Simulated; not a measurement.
# Mn2Sn4Cs4, a composed functional: a self-consistent calculation at fixed positions

Program: an electronic-structure code (development build), plane waves with its own PAW datasets. The cell is a known structure type with other elements put in, then strained and with its atoms displaced. It was generated, and needn't be a real material.

## Input

Lengths are in Å, energies in eV and positions fractional. Keys for the starting density, mixing and convergence are left out.

```yaml
crystal:
  lattice:
    - [0.004781, 0.007412, 6.740866]
    - [7.636149, 0.014266, 0.005429]
    - [3.829146, 7.23937, -3.359778]
  atoms:
    - { symbol: Mn, position: [0.259987, 0.977955, 0.004372] }
    - { symbol: Mn, position: [0.746529, 0.00442, 0.006695] }
    - { symbol: Sn, position: [0.943173, 0.307541, 0.801987] }
    - { symbol: Sn, position: [0.116987, 0.731714, 0.187229] }
    - { symbol: Sn, position: [0.54498, 0.078732, 0.182513] }
    - { symbol: Sn, position: [0.433389, 0.896805, 0.797173] }
    - { symbol: Cs, position: [0.151807, 0.171979, 0.302381] }
    - { symbol: Cs, position: [0.822143, 0.799576, 0.72326] }
    - { symbol: Cs, position: [0.335248, 0.495965, 0.708524] }
    - { symbol: Cs, position: [0.633832, 0.50844, 0.288567] }
kpoints:
  mp_grid: { grid: [3, 3, 3], shift: [0.5, 0.5, 0.0] }
magnetization:
  spin_polarized: false
scf:
  occupations: { method: fermi_dirac }
  lower_state_search: "off"
hamiltonian:
  pseudopotentials: { kind: paw }
  xc: { exchange: { slater: 0.55, pbe: 0.45 }, correlation: lyp }
basis:
  ecutwfc: 420
```

## Result

- Free energy: -53501.3135 eV per cell, -5350.1313 eV per atom (its zero depends on the PAW datasets)
- Energy extrapolated to zero smearing: -53501.1294 eV per cell
- Valence electrons: 122
- k-points at the start of the run: 14
- Spin: not polarised

Electrons near each atom are the smooth valence density's integral over a sphere (radii in Å: Mn 1.40, Sn 1.40, Cs 1.40). The spheres may overlap, only waves up to 11 Å⁻¹ are summed, and the values aren't ionic charges.

| Atom | Electrons |
|---|---|
| Mn 1 | 14.61 |
| Mn 2 | 14.24 |
| Sn 3 | 12.26 |
| Sn 4 | 12.41 |
| Sn 5 | 12.44 |
| Sn 6 | 12.34 |
| Cs 7 | 6.69 |
| Cs 8 | 6.71 |
| Cs 9 | 6.70 |
| Cs 10 | 6.68 |

Long-wave Fourier components of the smooth valence density, as its integral over the cell times exp(-iG·r), in electrons:

| h k l | d, Å | Re | Im |
|---|---|---|---|
| 0 0 1 | 7.236 | 38.7 | 0.17 |
| 0 1 1 | 6.764 | 33.1 | -2.12 |
| 0 1 0 | 6.743 | 34.1 | 4.55 |
| 1 0 0 | 6.116 | -4.58 | -5.62 |
| 1 0 -1 | 6.105 | 2.32 | -3.52 |
| 1 1 0 | 5.057 | -6.29 | -4.69 |
| 1 -1 -1 | 5.050 | 5.39 | -0.20 |
| 1 1 1 | 4.153 | 16.5 | -4.81 |
| 1 -1 -2 | 4.143 | 18.3 | -7.20 |
| 1 -1 0 | 4.140 | -22.1 | 1.91 |
| 1 1 -1 | 4.137 | -18.9 | 6.62 |
| 0 1 2 | 4.085 | 30.2 | -5.41 |
| 0 1 -1 | 4.072 | 30.0 | 6.81 |
| 1 0 1 | 3.927 | -5.03 | 1.43 |

This state isn't known to be the ground state.
